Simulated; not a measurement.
# La4Si3, r2SCAN: a self-consistent calculation at fixed positions

Program: an electronic-structure code (development build), plane waves with its own PAW datasets. The cell is a crystal's, with a point defect. It was generated, and needn't be a real material.

## Input

Lengths are in Å, energies in eV and positions fractional. Keys for the starting density, mixing and convergence are left out.

```yaml
crystal:
  lattice:
    - [8.285442, 0.129648, -0.047863]
    - [0.06173, 4.095829, -0.022121]
    - [-0.034384, -0.033375, 6.043818]
  atoms:
    - { symbol: La, position: [0.176298, 0.275882, 0.132351] }
    - { symbol: La, position: [0.337399, 0.718259, 0.622342] }
    - { symbol: La, position: [0.681839, 0.242796, 0.37354] }
    - { symbol: La, position: [0.807625, 0.759973, 0.888251] }
    - { symbol: Si, position: [0.029589, 0.256238, 0.58839] }
    - { symbol: Si, position: [0.474508, 0.770645, 0.106749] }
    - { symbol: Si, position: [0.51639, 0.255937, 0.878058] }
kpoints:
  mp_grid: { grid: [2, 5, 3], shift: [0.5, 0.5, 0.0] }
magnetization:
  spin_polarized: false
scf:
  occupations: { method: gaussian, width: 0.0155 }
  lower_state_search: "off"
hamiltonian:
  pseudopotentials: { kind: paw }
  xc: r2scan
basis:
  ecutwfc: 500
```

## Result

- Free energy: -26979.4342 eV per cell, -3854.2049 eV per atom (its zero depends on the PAW datasets)
- Energy extrapolated to zero smearing: -26979.4336 eV per cell
- Valence electrons: 56
- k-points at the start of the run: 15
- Spin: not polarised

Electrons near each atom are the smooth valence density's integral over a sphere (radii in Å: La 1.40, Si 1.40). The spheres may overlap, only waves up to 11 Å⁻¹ are summed, and the values aren't ionic charges.

| Atom | Electrons |
|---|---|
| La 1 | 8.20 |
| La 2 | 8.24 |
| La 3 | 8.22 |
| La 4 | 8.21 |
| Si 5 | 3.12 |
| Si 6 | 3.41 |
| Si 7 | 3.45 |

Long-wave Fourier components of the smooth valence density, as its integral over the cell times exp(-iG·r), in electrons:

| h k l | d, Å | Re | Im |
|---|---|---|---|
| 1 0 0 | 8.282 | -4.73 | 0.08 |
| 0 0 1 | 6.043 | 2.02 | 1.01 |
| 1 0 -1 | 4.908 | 3.12 | 0.94 |
| 1 0 1 | 4.856 | 2.45 | 0.91 |
| 2 0 0 | 4.141 | -9.00 | -0.56 |
| 0 1 0 | 4.094 | -1.42 | -2.33 |
| 1 1 0 | 3.716 | -0.30 | -0.67 |
| 1 -1 0 | 3.626 | 0.19 | 4.86 |
| 2 0 -1 | 3.434 | 9.65 | -1.44 |
| 0 1 -1 | 3.406 | 10.9 | 2.07 |
| 2 0 1 | 3.398 | -9.85 | 1.33 |
| 0 1 1 | 3.373 | -10.0 | 1.47 |
| 1 1 -1 | 3.186 | -10.3 | 0.56 |
| 1 1 1 | 3.145 | -11.6 | 1.69 |

This state isn't known to be the ground state.
